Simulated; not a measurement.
# AgC2N2S2, r2SCAN: a self-consistent calculation at fixed positions

Program: an electronic-structure code (development build), plane waves with its own PAW datasets. The cell is a known structure type with other elements put in, at an estimated volume. It was generated, and needn't be a real material.

## Input

Lengths are in Å, energies in eV and positions fractional. Keys for the starting density, mixing and convergence are left out.

```yaml
crystal:
  lattice:
    - [0.0, 3.889314, 0.0]
    - [5.524239, -1.944657, 0.0]
    - [1.663352, 0.0, -6.191274]
  atoms:
    - { symbol: Ag, position: [0.0, 0.0, 0.0] }
    - { symbol: C, position: [0.75861, 0.51722, 0.778] }
    - { symbol: C, position: [0.24139, 0.48278, 0.222] }
    - { symbol: "N", position: [0.85963, 0.71926, 0.82342] }
    - { symbol: "N", position: [0.14037, 0.28074, 0.17658] }
    - { symbol: S, position: [0.6103, 0.2206, 0.7332] }
    - { symbol: S, position: [0.3897, 0.7794, 0.2668] }
kpoints:
  mp_grid: { grid: [5, 4, 3], shift: [0.0, 0.5, 0.5] }
magnetization:
  spin_polarized: false
scf:
  occupations: { method: fermi_dirac, width: 0.1388 }
  lower_state_search: "off"
hamiltonian:
  pseudopotentials: { kind: paw }
  xc: r2scan
basis:
  ecutwfc: 500
```

## Result

- Free energy: -10685.2675 eV per cell, -1526.4668 eV per atom (its zero depends on the PAW datasets)
- Energy extrapolated to zero smearing: -10685.1450 eV per cell
- Valence electrons: 49
- k-points at the start of the run: 30
- Spin: not polarised

Electrons near each atom are the smooth valence density's integral over a sphere (radii in Å: Ag 1.40, C 1.06, N 1.02, S 1.32). The spheres may overlap, only waves up to 11 Å⁻¹ are summed, and the values aren't ionic charges.

| Atom | Electrons |
|---|---|
| Ag 1 | 18.07 |
| C 2 | 4.49 |
| C 3 | 4.49 |
| N 4 | 5.19 |
| N 5 | 5.19 |
| S 6 | 5.44 |
| S 7 | 5.44 |

Long-wave Fourier components of the smooth valence density, as its integral over the cell times exp(-iG·r), in electrons:

| h k l | d, Å | Re | Im |
|---|---|---|---|
| 0 0 1 | 6.191 | 21.2 | 0.00 |
| 0 1 0 | 5.335 | 9.92 | 0.00 |
| 0 1 1 | 4.688 | 13.9 | 0.00 |
| 1 0 0 | 3.654 | 14.2 | 0.00 |
| 1 -1 0 | 3.654 | 14.2 | 0.00 |
| 0 1 -1 | 3.605 | 13.2 | 0.00 |
| 1 0 1 | 3.277 | 2.52 | 0.00 |
| 1 -1 -1 | 3.277 | 2.52 | 0.00 |
| 0 0 2 | 3.096 | -0.61 | 0.00 |
| 0 1 2 | 3.042 | 10.2 | 0.00 |
| 1 0 -1 | 3.031 | 27.2 | 0.00 |
| 1 -1 1 | 3.031 | 27.2 | 0.00 |
| 0 2 1 | 2.720 | 14.9 | 0.00 |
| 0 2 0 | 2.667 | 5.53 | 0.00 |

This state isn't known to be the ground state.
